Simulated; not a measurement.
# Ga2Pt2Mn2, PBE: a self-consistent calculation at fixed positions

Program: an electronic-structure code (development build), plane waves with its own PAW datasets. The cell is strained, with displaced atoms. It was generated, and needn't be a real material.

## Input

Lengths are in Å, energies in eV and positions fractional. Keys for the starting density, mixing and convergence are left out.

```yaml
crystal:
  lattice:
    - [4.330094, 0.048999, -0.06853]
    - [-2.122612, 3.777297, -0.072588]
    - [-0.088291, -0.158961, 5.615964]
  atoms:
    - { symbol: Ga, position: [0.353685, 0.686261, 0.774137] }
    - { symbol: Ga, position: [0.641166, 0.325627, 0.247678] }
    - { symbol: Pt, position: [0.325309, 0.655127, 0.273494] }
    - { symbol: Pt, position: [0.691105, 0.351424, 0.734214] }
    - { symbol: Mn, position: [0.075182, 0.034912, 0.997546] }
    - { symbol: Mn, position: [0.986292, 0.020361, 0.472185] }
kpoints:
  mp_grid: { grid: [5, 5, 3], shift: [0.0, 0.5, 0.5] }
magnetization:
  spin_polarized: false
scf:
  occupations: { method: fermi_dirac }
  lower_state_search: "off"
hamiltonian:
  pseudopotentials: { kind: paw }
  xc: pbe
basis:
  ecutwfc: 420
```

## Result

- Free energy: -40409.6145 eV per cell, -6734.9358 eV per atom (its zero depends on the PAW datasets)
- Energy extrapolated to zero smearing: -40409.4120 eV per cell
- Valence electrons: 92
- k-points at the start of the run: 38
- Spin: not polarised

Electrons near each atom are the smooth valence density's integral over a sphere (radii in Å: Ga 1.40, Pt 1.40, Mn 1.40). The spheres may overlap, only waves up to 11 Å⁻¹ are summed, and the values aren't ionic charges.

| Atom | Electrons |
|---|---|
| Ga 1 | 12.25 |
| Ga 2 | 12.36 |
| Pt 3 | 17.08 |
| Pt 4 | 17.03 |
| Mn 5 | 14.32 |
| Mn 6 | 14.29 |

Long-wave Fourier components of the smooth valence density, as the integral over the cell of the density times exp(-iG·r), in electrons:

| h k l | d, Å | Re | Im |
|---|---|---|---|
| 0 0 1 | 5.607 | -1.68 | -2.15 |
| 0 1 0 | 3.797 | -0.49 | -3.46 |
| 1 0 0 | 3.795 | -1.01 | -4.02 |
| 1 -1 0 | 3.726 | 0.64 | -0.54 |
| 0 1 -1 | 3.229 | -0.53 | 1.17 |
| 1 0 -1 | 3.226 | 5.21 | -6.10 |
| 1 -1 1 | 3.105 | 3.87 | -7.47 |
| 1 -1 -1 | 3.102 | -2.46 | -1.19 |
| 1 0 1 | 3.066 | -6.23 | -6.68 |
| 0 1 1 | 3.065 | 2.14 | -1.70 |
| 0 0 2 | 2.804 | -17.5 | 7.02 |
| 0 1 -2 | 2.318 | 36.8 | -4.86 |
| 1 0 -2 | 2.316 | 25.9 | -5.29 |
| 1 -1 2 | 2.241 | 23.8 | 1.87 |

This state isn't known to be the ground state. Spin polarisation was switched off, and a magnetic state may lie much lower.
